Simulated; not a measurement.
# MnBi2Se4, PBEsol +U with spin-orbit coupling: a self-consistent calculation at fixed positions

Program: an electronic-structure code (development build), plane waves with its own PAW datasets. The cell is a known structure type with other elements put in, then strained and with its atoms displaced. It was generated, and needn't be a real material.

## Input

Lengths are in Å, energies in eV and positions fractional. Keys for the starting density, mixing and convergence are left out.

```yaml
crystal:
  lattice:
    - [2.111778, 3.670671, 0.017328]
    - [-2.101316, 3.66463, 0.026588]
    - [-0.032625, -2.365315, 13.223537]
  atoms:
    - { symbol: Mn, position: [0.966702, 0.008717, 0.987277], spin: 4.5, spin_axis: [-0.17591, -0.52261, -0.83423] }
    - { symbol: Bi, position: [0.41532, 0.40816, 0.282107] }
    - { symbol: Bi, position: [0.628342, 0.539266, 0.725414] }
    - { symbol: Se, position: [0.138447, 0.123174, 0.385629] }
    - { symbol: Se, position: [0.83013, 0.848942, 0.602834] }
    - { symbol: Se, position: [0.22737, 0.266514, 0.873295] }
    - { symbol: Se, position: [0.707806, 0.729848, 0.122784] }
kpoints:
  mp_grid: { grid: [5, 5, 2], shift: [0.0, 0.5, 0.0] }
magnetization:
  noncollinear: true
  spin_orbit: true
scf:
  occupations: { method: fermi_dirac, width: 0.0304 }
hamiltonian:
  pseudopotentials: { kind: paw_fr }
  xc: pbesol
  hubbard:
    projectors: all-electron-ortho-atomic
    sites: [{ species: Mn, l: d, u_eff: 1.11 }]
basis:
  ecutwfc: 420
```

## Result

- Free energy: -50132.8656 eV per cell, -7161.8379 eV per atom (its zero depends on the PAW datasets)
- Energy extrapolated to zero smearing: -50132.8656 eV per cell
- Valence electrons: 109
- k-points at the start of the run: 50
- Spin: spinor wavefunctions
- Total spin moment of the cell: about (-3.6, -1.3, -3.2) μB

Electrons near each atom are the smooth valence density's integral over a sphere (radii in Å: Mn 1.40, Bi 1.40, Se 1.40). The spheres may overlap, only waves up to 11 Å⁻¹ are summed, and the values aren't ionic charges. The spin moments are the program's own, under a smooth weight round each atom that overlaps its neighbours', so an atom can show some of a neighbour's spin and they needn't add up to the total.

| Atom | Electrons | Spin moment (x, y, z), μB |
|---|---|---|
| Mn 1 | 13.63 | -3.00, -1.13, -2.67 |
| Bi 2 | 12.72 | -0.01, 0.00, -0.01 |
| Bi 3 | 12.71 | -0.01, 0.00, -0.01 |
| Se 4 | 14.95 | -0.01, -0.01, -0.01 |
| Se 5 | 14.86 | -0.01, 0.00, -0.01 |
| Se 6 | 14.98 | -0.02, -0.01, -0.02 |
| Se 7 | 14.86 | -0.01, 0.00, -0.01 |

Eigenvalues of the Hubbard occupation matrices (spin and orbital together):

- Mn 1 3d: 0.02 0.03 0.03 0.10 0.15 0.98 0.99 1.00 1.00 1.00

Long-wave Fourier components of the smooth valence density, as its integral over the cell times exp(-iG·r), in electrons:

| h k l | d, Å | Re | Im |
|---|---|---|---|
| 0 0 1 | 13.237 | 7.37 | 0.67 |
| 0 0 2 | 6.619 | -4.41 | 3.62 |
| 0 0 3 | 4.412 | 16.1 | 2.75 |
| 1 1 -1 | 3.648 | -0.75 | 0.05 |
| 1 0 0 | 3.643 | 8.71 | 5.32 |
| 0 1 0 | 3.637 | 7.31 | -2.08 |
| 1 1 0 | 3.614 | -9.48 | -4.29 |
| 1 0 -1 | 3.596 | 9.18 | -3.39 |
| 0 1 -1 | 3.582 | 1.75 | 0.41 |
| 0 1 1 | 3.436 | -1.52 | -2.82 |
| 1 0 1 | 3.435 | -4.85 | 4.80 |
| 1 1 -2 | 3.427 | -10.9 | -2.17 |
| 1 1 1 | 3.345 | -3.63 | -3.82 |
| 1 0 -2 | 3.320 | -18.9 | -4.85 |

This state isn't known to be the ground state.
